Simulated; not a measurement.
# La8Ni2, a composed functional: a self-consistent calculation at fixed positions

Program: an electronic-structure code (development build), plane waves with its own PAW datasets. The cell is a known structure type with other elements put in, at an estimated volume. It was generated, and needn't be a real material.

## Input

Lengths are in Å, energies in eV and positions fractional. Keys for the starting density, mixing and convergence are left out.

```yaml
crystal:
  lattice:
    - [-4.635144, 4.635144, 4.260396]
    - [4.635144, -4.635144, 4.260396]
    - [4.635144, 4.635144, -4.260396]
  atoms:
    - { symbol: La, position: [0.2351, 0.9308, 0.3043] }
    - { symbol: La, position: [0.6808, 0.8765, 0.1957] }
    - { symbol: La, position: [0.6265, 0.9308, 0.6957] }
    - { symbol: La, position: [0.6808, 0.4851, 0.8043] }
    - { symbol: La, position: [0.5149, 0.3192, 0.1957] }
    - { symbol: La, position: [0.0692, 0.7649, 0.6957] }
    - { symbol: La, position: [0.1235, 0.3192, 0.8043] }
    - { symbol: La, position: [0.0692, 0.3735, 0.3043] }
    - { symbol: Ni, position: [0.0, 0.0, 0.0] }
    - { symbol: Ni, position: [0.75, 0.25, 0.5] }
kpoints:
  mp_grid: { grid: [2, 2, 2], shift: [0, 0, 0] }
magnetization:
  spin_polarized: false
scf:
  occupations: { method: gaussian, width: 0.0163 }
hamiltonian:
  pseudopotentials: { kind: paw }
  xc: { preset: r2scan0, exx: 0.159 }
basis:
  ecutwfc: 500
```

## Result

The hybrid ran on the mesh above. Its free energy and density were then corrected to a 3×3×3 mesh, by adding the change that an r2SCAN run showed between the two meshes.

- Free energy: -61803.1741 eV per cell, -6180.3174 eV per atom (its zero depends on the PAW datasets)
- Valence electrons: 124
- k-points at the start of the run: 4
- Spin: not polarised

Electrons near each atom are the smooth valence density's integral over a sphere (radii in Å: La 1.40, Ni 1.38). The spheres may overlap, only waves up to 11 Å⁻¹ are summed, and the values aren't ionic charges.

| Atom | Electrons |
|---|---|
| La 1 | 8.14 |
| La 2 | 8.14 |
| La 3 | 8.14 |
| La 4 | 8.14 |
| La 5 | 8.14 |
| La 6 | 8.14 |
| La 7 | 8.14 |
| La 8 | 8.14 |
| Ni 9 | 17.63 |
| Ni 10 | 17.63 |

Long-wave Fourier components of the smooth valence density, as its integral over the cell times exp(-iG·r), in electrons:

| h k l | d, Å | Re | Im |
|---|---|---|---|
| 0 1 0 | 6.273 | 17.5 | -17.5 |
| 0 1 -1 | 6.273 | 17.5 | 17.5 |
| 1 0 0 | 6.273 | 17.5 | 17.5 |
| 1 0 -1 | 6.273 | 17.5 | -17.5 |
| 1 -1 1 | 4.635 | 38.1 | 0.00 |
| 1 -1 -1 | 4.635 | 38.1 | 0.00 |
| 0 1 -2 | 3.728 | 6.16 | -6.16 |
| 1 0 1 | 3.728 | 6.16 | -6.16 |
| 1 0 -2 | 3.728 | 6.16 | 6.16 |
| 2 -1 -1 | 3.728 | 6.16 | 6.16 |
| 0 1 1 | 3.728 | 6.16 | 6.16 |
| 1 -2 0 | 3.728 | 6.16 | -6.16 |
| 1 -2 1 | 3.728 | 6.16 | 6.16 |
| 2 -1 0 | 3.728 | 6.16 | -6.16 |

This state isn't known to be the ground state.
